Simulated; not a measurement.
# Ba2Nb6, a composed functional +U: a self-consistent calculation at fixed positions

Program: an electronic-structure code (development build), plane waves with its own PAW datasets. The cell is a known structure type with other elements put in, at an estimated volume. It was generated, and needn't be a real material.

## Input

Lengths are in Å, energies in eV and positions fractional. Keys for the starting density, mixing and convergence are left out.

```yaml
crystal:
  lattice:
    - [5.33220713, 0.0, 0.0]
    - [0.0, 5.33220713, 0.0]
    - [0.0, 0.0, 5.33220713]
  atoms:
    - { symbol: Ba, position: [0.0, 0.0, 0.0] }
    - { symbol: Ba, position: [0.5, 0.5, 0.5] }
    - { symbol: Nb, position: [0.25, 0.0, 0.5] }
    - { symbol: Nb, position: [0.5, 0.75, 0.0] }
    - { symbol: Nb, position: [0.75, 0.0, 0.5] }
    - { symbol: Nb, position: [0.5, 0.25, 0.0] }
    - { symbol: Nb, position: [0.0, 0.5, 0.75] }
    - { symbol: Nb, position: [0.0, 0.5, 0.25] }
kpoints:
  mp_grid: { grid: [4, 4, 4], shift: [0.0, 0.0, 0.0] }
magnetization:
  spin_polarized: false
scf:
  occupations: { method: gaussian, width: 0.0662 }
  lower_state_search: "off"
hamiltonian:
  pseudopotentials: { kind: paw }
  xc: { exchange: { pbe: 0.27, slater: 0.73 }, correlation: pbe }
  hubbard:
    projectors: all-electron-ortho-atomic
    sites: [{ species: Nb, l: d, u_eff: 2.1 }]
basis:
  ecutwfc: 420
```

## Result

- Free energy: -38169.7923 eV per cell, -4771.2240 eV per atom (its zero depends on the PAW datasets)
- Energy extrapolated to zero smearing: -38169.7907 eV per cell
- Valence electrons: 98
- k-points at the start of the run: 10
- Spin: not polarised

Electrons near each atom are the smooth valence density's integral over a sphere (radii in Å: Ba 1.40, Nb 1.40). The spheres may overlap, only waves up to 11 Å⁻¹ are summed, and the values aren't ionic charges.

| Atom | Electrons |
|---|---|
| Ba 1 | 7.89 |
| Ba 2 | 7.89 |
| Nb 3 | 11.51 |
| Nb 4 | 11.51 |
| Nb 5 | 11.51 |
| Nb 6 | 11.51 |
| Nb 7 | 11.51 |
| Nb 8 | 11.51 |

Eigenvalues of the Hubbard occupation matrices (for one spin):

- Nb 3 4d: 0.43 0.43 0.44 0.50 0.55
- Nb 4 4d: 0.43 0.43 0.44 0.50 0.55
- Nb 5 4d: 0.43 0.43 0.44 0.50 0.55
- Nb 6 4d: 0.43 0.43 0.44 0.50 0.55
- Nb 7 4d: 0.43 0.43 0.44 0.50 0.55
- Nb 8 4d: 0.43 0.43 0.44 0.50 0.55

Long-wave Fourier components of the smooth valence density, as its integral over the cell times exp(-iG·r), in electrons:

| h k l | d, Å | Re | Im |
|---|---|---|---|
| 0 1 1 | 3.770 | -7.09 | 0.00 |
| 0 1 -1 | 3.770 | -7.09 | 0.00 |
| 1 0 1 | 3.770 | -7.09 | 0.00 |
| 1 0 -1 | 3.770 | -7.09 | 0.00 |
| 1 1 0 | 3.770 | -7.09 | 0.00 |
| 1 -1 0 | 3.770 | -7.09 | 0.00 |
| 0 0 2 | 2.666 | 17.0 | 0.00 |
| 0 2 0 | 2.666 | 17.0 | 0.00 |
| 2 0 0 | 2.666 | 17.0 | 0.00 |
| 0 1 2 | 2.385 | 19.8 | 0.00 |
| 0 1 -2 | 2.385 | 19.8 | 0.00 |
| 0 2 1 | 2.385 | -19.8 | 0.00 |
| 0 2 -1 | 2.385 | -19.8 | 0.00 |
| 1 0 2 | 2.385 | -19.8 | 0.00 |

This state isn't known to be the ground state.
